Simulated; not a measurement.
# Ni7Cl16, a composed functional: a self-consistent calculation at fixed positions

Program: an electronic-structure code (development build), plane waves with its own PAW datasets. The cell is a crystal's, with a point defect. It was generated, and needn't be a real material.

## Input

Lengths are in Å, energies in eV and positions fractional. Keys for the starting density, mixing and convergence are left out.

```yaml
crystal:
  lattice:
    - [5.102417, -0.706131, -5.426321]
    - [-3.237301, 6.097272, -0.174521]
    - [8.987183, 1.364538, 5.747397]
  atoms:
    - { symbol: Ni, position: [0.006927, 0.0008, 0.998971], spin: 2.0 }
    - { symbol: Ni, position: [0.250913, 0.502329, 0.257531], spin: 2.0 }
    - { symbol: Ni, position: [0.239801, 0.996252, 0.250894], spin: 2.0 }
    - { symbol: Ni, position: [0.50808, 0.497522, 0.501711], spin: 2.0 }
    - { symbol: Ni, position: [0.487291, 0.998847, 0.497415], spin: 2.0 }
    - { symbol: Ni, position: [0.746478, 0.990087, 0.754793], spin: 2.0 }
    - { symbol: Ni, position: [0.755436, 0.507237, 0.750514], spin: 2.0 }
    - { symbol: Cl, position: [0.245918, 0.371865, 0.00866] }
    - { symbol: Cl, position: [0.253411, 0.878039, 0.003329] }
    - { symbol: Cl, position: [0.48856, 0.875229, 0.253465] }
    - { symbol: Cl, position: [0.480215, 0.371634, 0.252213] }
    - { symbol: Cl, position: [0.736235, 0.868851, 0.50494] }
    - { symbol: Cl, position: [0.756927, 0.38767, 0.505348] }
    - { symbol: Cl, position: [0.99872, 0.375531, 0.753336] }
    - { symbol: Cl, position: [0.990369, 0.86732, 0.758738] }
    - { symbol: Cl, position: [0.010659, 0.117922, 0.238388] }
    - { symbol: Cl, position: [0.021568, 0.62529, 0.249692] }
    - { symbol: Cl, position: [0.261771, 0.627797, 0.500445] }
    - { symbol: Cl, position: [0.266842, 0.129056, 0.485265] }
    - { symbol: Cl, position: [0.519631, 0.62925, 0.747884] }
    - { symbol: Cl, position: [0.507492, 0.124273, 0.749483] }
    - { symbol: Cl, position: [0.751859, 0.117411, 0.985729] }
    - { symbol: Cl, position: [0.75571, 0.61997, 0.991467] }
kpoints:
  mp_grid: { grid: [3, 3, 2], shift: [0.0, 0.5, 0.0] }
magnetization:
  spin_polarized: true
scf:
  occupations: { method: fermi_dirac }
hamiltonian:
  pseudopotentials: { kind: paw }
  xc: { exchange: rpw86, correlation: vwn5 }
total_charge: 1
basis:
  ecutwfc: 420
```

## Result

- Free energy: -59116.8073 eV per cell, -2570.2960 eV per atom (its zero depends on the PAW datasets)
- Energy extrapolated to zero smearing: -59116.5963 eV per cell
- Valence electrons: 237
- k-points at the start of the run: 10
- Spin: collinear

Electrons near each atom are the smooth valence density's integral over a sphere (radii in Å: Ni 1.38, Cl 1.28). The spheres may overlap, only waves up to 11 Å⁻¹ are summed, and the values aren't ionic charges. The spin moments are the program's own, from other spheres that don't overlap.

| Atom | Electrons | Spin moment, μB |
|---|---|---|
| Ni 1 | 17.18 | 0.96 |
| Ni 2 | 17.36 | 1.06 |
| Ni 3 | 17.34 | 1.26 |
| Ni 4 | 17.24 | 1.39 |
| Ni 5 | 17.24 | 1.39 |
| Ni 6 | 17.27 | 1.26 |
| Ni 7 | 17.30 | 1.09 |
| Cl 8 | 6.08 | 0.09 |
| Cl 9 | 6.13 | 0.07 |
| Cl 10 | 6.20 | 0.18 |
| Cl 11 | 6.23 | 0.13 |
| Cl 12 | 6.21 | 0.17 |
| Cl 13 | 6.21 | 0.15 |
| Cl 14 | 6.13 | 0.07 |
| Cl 15 | 6.23 | 0.18 |
| Cl 16 | 6.24 | 0.17 |
| Cl 17 | 6.20 | 0.08 |
| Cl 18 | 6.22 | 0.17 |
| Cl 19 | 6.28 | 0.16 |
| Cl 20 | 6.24 | 0.15 |
| Cl 21 | 6.19 | 0.16 |
| Cl 22 | 6.14 | 0.08 |
| Cl 23 | 6.08 | 0.09 |

Long-wave Fourier components of the smooth valence density, as its integral over the cell times exp(-iG·r), in electrons:

| h k l | d, Å | Re | Im |
|---|---|---|---|
| 0 0 1 | 10.260 | -17.0 | 0.33 |
| 1 0 0 | 6.891 | -16.4 | -2.12 |
| 0 1 0 | 6.171 | 16.3 | 3.01 |
| 0 1 -1 | 5.992 | 20.3 | 0.15 |
| 1 0 1 | 5.902 | -19.5 | 0.65 |
| 1 -1 1 | 5.740 | 16.7 | 1.79 |
| 1 -1 0 | 5.716 | 17.5 | -2.90 |
| 1 0 -1 | 5.556 | 122 | 1.49 |
| 0 0 2 | 5.130 | -15.8 | 4.38 |
| 0 1 1 | 4.786 | 16.2 | -1.43 |
| 0 1 -2 | 4.544 | 15.2 | -4.02 |
| 1 -1 2 | 4.513 | 13.2 | -3.60 |
| 1 -1 -1 | 4.479 | 16.0 | 1.01 |
| 1 0 2 | 4.250 | -17.1 | -0.57 |

This state isn't known to be the ground state.
